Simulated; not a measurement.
# Hf2Co, PBE: a self-consistent calculation at fixed positions

Program: an electronic-structure code (development build), plane waves with its own PAW datasets. The cell is a known structure type with other elements put in, then strained and with its atoms displaced. It was generated, and needn't be a real material.

## Input

Lengths are in Å, energies in eV and positions fractional. Keys for the starting density, mixing and convergence are left out.

```yaml
crystal:
  lattice:
    - [0.002186, 3.107863, -0.002228]
    - [3.114579, 0.002186, -0.000248]
    - [1.558828, 1.559025, -5.58138]
  atoms:
    - { symbol: Hf, position: [0.327344, 0.323138, 0.323844] }
    - { symbol: Hf, position: [0.682405, 0.663242, 0.66662] }
    - { symbol: Co, position: [0.985061, 0.994753, 0.980743] }
kpoints:
  mp_grid: { grid: [6, 6, 3], shift: [0.5, 0.0, 0.0] }
magnetization:
  spin_polarized: false
scf:
  occupations: { method: gaussian, width: 0.0181 }
hamiltonian:
  pseudopotentials: { kind: paw }
  xc: pbe
basis:
  ecutwfc: 420
```

## Result

- Free energy: -36568.9368 eV per cell, -12189.6456 eV per atom (its zero depends on the PAW datasets)
- Energy extrapolated to zero smearing: -36568.9366 eV per cell
- Valence electrons: 69
- k-points at the start of the run: 54
- Spin: not polarised

Electrons near each atom are the smooth valence density's integral over a sphere (radii in Å: Hf 1.40, Co 1.39). The spheres may overlap, only waves up to 11 Å⁻¹ are summed, and the values aren't ionic charges.

| Atom | Electrons |
|---|---|
| Hf 1 | 24.12 |
| Hf 2 | 24.17 |
| Co 3 | 16.55 |

Long-wave Fourier components of the smooth valence density, as its integral over the cell times exp(-iG·r), in electrons:

| h k l | d, Å | Re | Im |
|---|---|---|---|
| 0 0 1 | 5.580 | -6.27 | 1.23 |
| 0 1 1 | 3.000 | -6.37 | 0.56 |
| 0 1 0 | 3.000 | -4.11 | -0.29 |
| 1 0 1 | 2.995 | -7.92 | 2.71 |
| 1 0 0 | 2.993 | -2.71 | 1.66 |
| 0 0 2 | 2.790 | -6.30 | 1.84 |
| 0 1 2 | 2.388 | 39.4 | 5.95 |
| 0 1 -1 | 2.388 | 40.0 | -0.60 |
| 1 0 2 | 2.387 | 39.2 | 4.46 |
| 1 0 -1 | 2.383 | 39.9 | -2.06 |
| 1 1 1 | 2.201 | 36.6 | 3.65 |
| 1 -1 0 | 2.198 | 37.0 | -1.34 |
| 1 1 2 | 2.049 | 0.03 | 2.86 |
| 1 1 0 | 2.047 | -4.62 | 1.05 |

This state isn't known to be the ground state.
